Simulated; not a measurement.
# Ca, a composed functional: a self-consistent calculation at fixed positions

Program: an electronic-structure code (development build), plane waves with its own PAW datasets. The system is an isolated atom, molecule or cluster in a periodic box.

## Input

Lengths are in Å, energies in eV and positions fractional. Keys for the starting density, mixing and convergence are left out.

```yaml
crystal:
  lattice:
    - [11.748818, 0.0, 0.0]
    - [0.0, 9.395381, 0.0]
    - [0.0, 0.0, 11.739857]
  atoms:
    - { symbol: Ca, position: [0.958636, 0.650322, 0.375961] }
kpoints:
  mp_grid: { grid: [1, 1, 1], shift: [0.0, 0.0, 0.0] }
magnetization:
  spin_polarized: false
scf:
  occupations: { method: cold, width: 0.0142 }
  lower_state_search: "off"
hamiltonian:
  pseudopotentials: { kind: paw }
  xc: { exchange: { pbe: 0.26, rpw86: 0.74 }, correlation: pbe }
basis:
  ecutwfc: 420
```

## Result

- Free energy: -1829.0981 eV per cell, -1829.0981 eV per atom (its zero depends on the PAW datasets)
- Energy extrapolated to zero smearing: -1829.0981 eV per cell
- Valence electrons: 10
- k-points at the start of the run: 1
- Spin: not polarised

Electrons near each atom are the smooth valence density's integral over a sphere (radii in Å: Ca 1.40). The spheres may overlap, only waves up to 11 Å⁻¹ are summed, and the values aren't ionic charges.

| Atom | Electrons |
|---|---|
| Ca 1 | 8.21 |

Long-wave Fourier components of the smooth valence density, as its integral over the cell times exp(-iG·r), in electrons:

| h k l | d, Å | Re | Im |
|---|---|---|---|
| 1 0 0 | 11.749 | 9.06 | 2.41 |
| 0 0 1 | 11.740 | -6.67 | -6.59 |
| 0 1 0 | 9.395 | -5.31 | 7.33 |
| 1 0 1 | 8.305 | -4.49 | -7.62 |
| 1 0 -1 | 8.305 | -7.68 | 4.39 |
| 1 1 0 | 7.338 | -6.64 | 5.42 |
| 1 -1 0 | 7.338 | -3.07 | -8.00 |
| 0 1 1 | 7.335 | 8.45 | -1.41 |
| 0 1 -1 | 7.335 | -1.31 | -8.47 |
| 1 1 1 | 6.222 | 8.12 | 0.77 |
| 1 1 -1 | 6.222 | 0.87 | -8.11 |
| 1 -1 1 | 6.222 | -3.27 | 7.47 |
| 1 -1 -1 | 6.222 | 7.43 | 3.37 |
| 2 0 0 | 5.874 | 6.95 | 3.98 |

This state isn't known to be the ground state.
